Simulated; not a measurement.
# AlH4, r2SCAN: a self-consistent calculation at fixed positions

Program: an electronic-structure code (development build), plane waves with its own PAW datasets. The system is an isolated atom, molecule or cluster in a periodic box.

## Input

Lengths are in Å, energies in eV and positions fractional. Keys for the starting density, mixing and convergence are left out.

```yaml
crystal:
  lattice:
    - [10.1199, 0.0, 0.0]
    - [0.0, 10.1199, 0.0]
    - [0.0, 0.0, 10.1199]
  atoms:
    - { symbol: Al, position: [0.5, 0.5, 0.5] }
    - { symbol: H, position: [0.581050095, 0.581050095, 0.581050095] }
    - { symbol: H, position: [0.581050095, 0.418949905, 0.418949905] }
    - { symbol: H, position: [0.418949905, 0.581050095, 0.418949905] }
    - { symbol: H, position: [0.418949905, 0.418949905, 0.581050095] }
kpoints:
  mp_grid: { grid: [1, 1, 1], shift: [0.0, 0.0, 0.0] }
magnetization:
  spin_polarized: false
scf:
  occupations: { method: fermi_dirac }
  lower_state_search: "off"
hamiltonian:
  pseudopotentials: { kind: paw }
  xc: r2scan
total_charge: 1
basis:
  ecutwfc: 500
```

## Result

- Free energy: -588.9893 eV per cell, -117.7979 eV per atom (its zero depends on the PAW datasets)
- Energy extrapolated to zero smearing: -588.7983 eV per cell
- Valence electrons: 6
- k-points at the start of the run: 1
- Spin: not polarised

Electrons near each atom are the smooth valence density's integral over a sphere (radii in Å: Al 1.40, H 0.66). The spheres may overlap, only waves up to 11 Å⁻¹ are summed, and the values aren't ionic charges.

| Atom | Electrons |
|---|---|
| Al 1 | 2.99 |
| H 2 | 0.65 |
| H 3 | 0.65 |
| H 4 | 0.65 |
| H 5 | 0.65 |

Long-wave Fourier components of the smooth valence density, as its integral over the cell times exp(-iG·r), in electrons:

| h k l | d, Å | Re | Im |
|---|---|---|---|
| 0 0 1 | 10.120 | -5.18 | 0.00 |
| 0 1 0 | 10.120 | -5.18 | 0.00 |
| 1 0 0 | 10.120 | -5.18 | 0.00 |
| 0 1 1 | 7.156 | 4.47 | 0.00 |
| 0 1 -1 | 7.156 | 4.47 | 0.00 |
| 1 0 1 | 7.156 | 4.47 | 0.00 |
| 1 0 -1 | 7.156 | 4.47 | 0.00 |
| 1 1 0 | 7.156 | 4.47 | 0.00 |
| 1 -1 0 | 7.156 | 4.47 | 0.00 |
| 1 1 1 | 5.843 | -3.86 | -0.39 |
| 1 1 -1 | 5.843 | -3.86 | 0.39 |
| 1 -1 1 | 5.843 | -3.86 | 0.39 |
| 1 -1 -1 | 5.843 | -3.86 | -0.39 |
| 0 0 2 | 5.060 | 3.18 | 0.00 |

This state isn't known to be the ground state.
